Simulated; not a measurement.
# Zn10Te10, r2SCAN: a self-consistent calculation at fixed positions

Program: an electronic-structure code (development build), plane waves with its own PAW datasets. The cell is a slab in vacuum. It was generated, and needn't be a real material.

## Input

Lengths are in Å, energies in eV and positions fractional. Keys for the starting density, mixing and convergence are left out.

```yaml
crystal:
  lattice:
    - [4.320584, 0.0, 0.0]
    - [-2.141964, -3.738612, 0.0]
    - [0.0, 0.0, 47.105038]
  atoms:
    - { symbol: Zn, position: [0.11986, 0.859919, 0.028753] }
    - { symbol: Zn, position: [0.418289, 0.509602, 0.106719] }
    - { symbol: Zn, position: [0.728831, 0.134544, 0.182999] }
    - { symbol: Zn, position: [0.021496, 0.789181, 0.25905] }
    - { symbol: Zn, position: [0.321314, 0.432331, 0.337339] }
    - { symbol: Zn, position: [0.659521, 0.087182, 0.414646] }
    - { symbol: Zn, position: [0.962453, 0.745947, 0.491727] }
    - { symbol: Zn, position: [0.248568, 0.365741, 0.569592] }
    - { symbol: Zn, position: [0.557844, 0.00962, 0.644472] }
    - { symbol: Zn, position: [0.841621, 0.629743, 0.721365] }
    - { symbol: Te, position: [0.44385, 0.508939, 0.048209] }
    - { symbol: Te, position: [0.770558, 0.172771, 0.124406] }
    - { symbol: Te, position: [0.05738, 0.838088, 0.202909] }
    - { symbol: Te, position: [0.351979, 0.479669, 0.280003] }
    - { symbol: Te, position: [0.660841, 0.114025, 0.357454] }
    - { symbol: Te, position: [0.967487, 0.724768, 0.433689] }
    - { symbol: Te, position: [0.265602, 0.386235, 0.508872] }
    - { symbol: Te, position: [0.579635, 0.019414, 0.587724] }
    - { symbol: Te, position: [0.912766, 0.676143, 0.664785] }
    - { symbol: Te, position: [0.169687, 0.317697, 0.740818] }
kpoints:
  mp_grid: { grid: [5, 5, 1], shift: [0.0, 0.0, 0.0] }
magnetization:
  spin_polarized: false
scf:
  occupations: { method: fermi_dirac }
  lower_state_search: "off"
hamiltonian:
  pseudopotentials: { kind: paw }
  xc: r2scan
basis:
  ecutwfc: 500
```

## Result

- Free energy: -103213.8208 eV per cell, -5160.6910 eV per atom (its zero depends on the PAW datasets)
- Energy extrapolated to zero smearing: -103213.7484 eV per cell
- Valence electrons: 280
- k-points at the start of the run: 13
- Spin: not polarised

Electrons near each atom are the smooth valence density's integral over a sphere (radii in Å: Zn 1.40, Te 1.40). The spheres may overlap, only waves up to 11 Å⁻¹ are summed, and the values aren't ionic charges.

| Atom | Electrons |
|---|---|
| Zn 1 | 11.09 |
| Zn 2 | 11.21 |
| Zn 3 | 11.18 |
| Zn 4 | 11.18 |
| Zn 5 | 11.16 |
| Zn 6 | 11.21 |
| Zn 7 | 11.24 |
| Zn 8 | 11.17 |
| Zn 9 | 11.19 |
| Zn 10 | 11.20 |
| Te 11 | 14.18 |
| Te 12 | 14.22 |
| Te 13 | 14.22 |
| Te 14 | 14.19 |
| Te 15 | 14.21 |
| Te 16 | 14.21 |
| Te 17 | 14.21 |
| Te 18 | 14.23 |
| Te 19 | 14.20 |
| Te 20 | 14.13 |

Long-wave Fourier components of the smooth valence density, as its integral over the cell times exp(-iG·r), in electrons:

| h k l | d, Å | Re | Im |
|---|---|---|---|
| 0 0 1 | 47.105 | -58.4 | -50.1 |
| 0 0 2 | 23.552 | -8.24 | -58.2 |
| 0 0 3 | 15.702 | 18.4 | -28.8 |
| 0 0 4 | 11.776 | 7.22 | -1.04 |
| 0 0 5 | 9.421 | -10.9 | -6.55 |
| 0 0 6 | 7.851 | -9.91 | -19.9 |
| 0 0 7 | 6.729 | 5.62 | -21.1 |
| 0 0 8 | 5.888 | 10.8 | -3.03 |
| 0 0 9 | 5.234 | -6.21 | -3.32 |
| 0 0 10 | 4.710 | -11.5 | -17.7 |
| 0 0 11 | 4.282 | -1.92 | -37.6 |
| 0 0 12 | 3.925 | 29.1 | -35.0 |
| 1 0 0 | 3.749 | 6.91 | -3.15 |
| 0 1 0 | 3.739 | -10.4 | 3.32 |

This state isn't known to be the ground state.
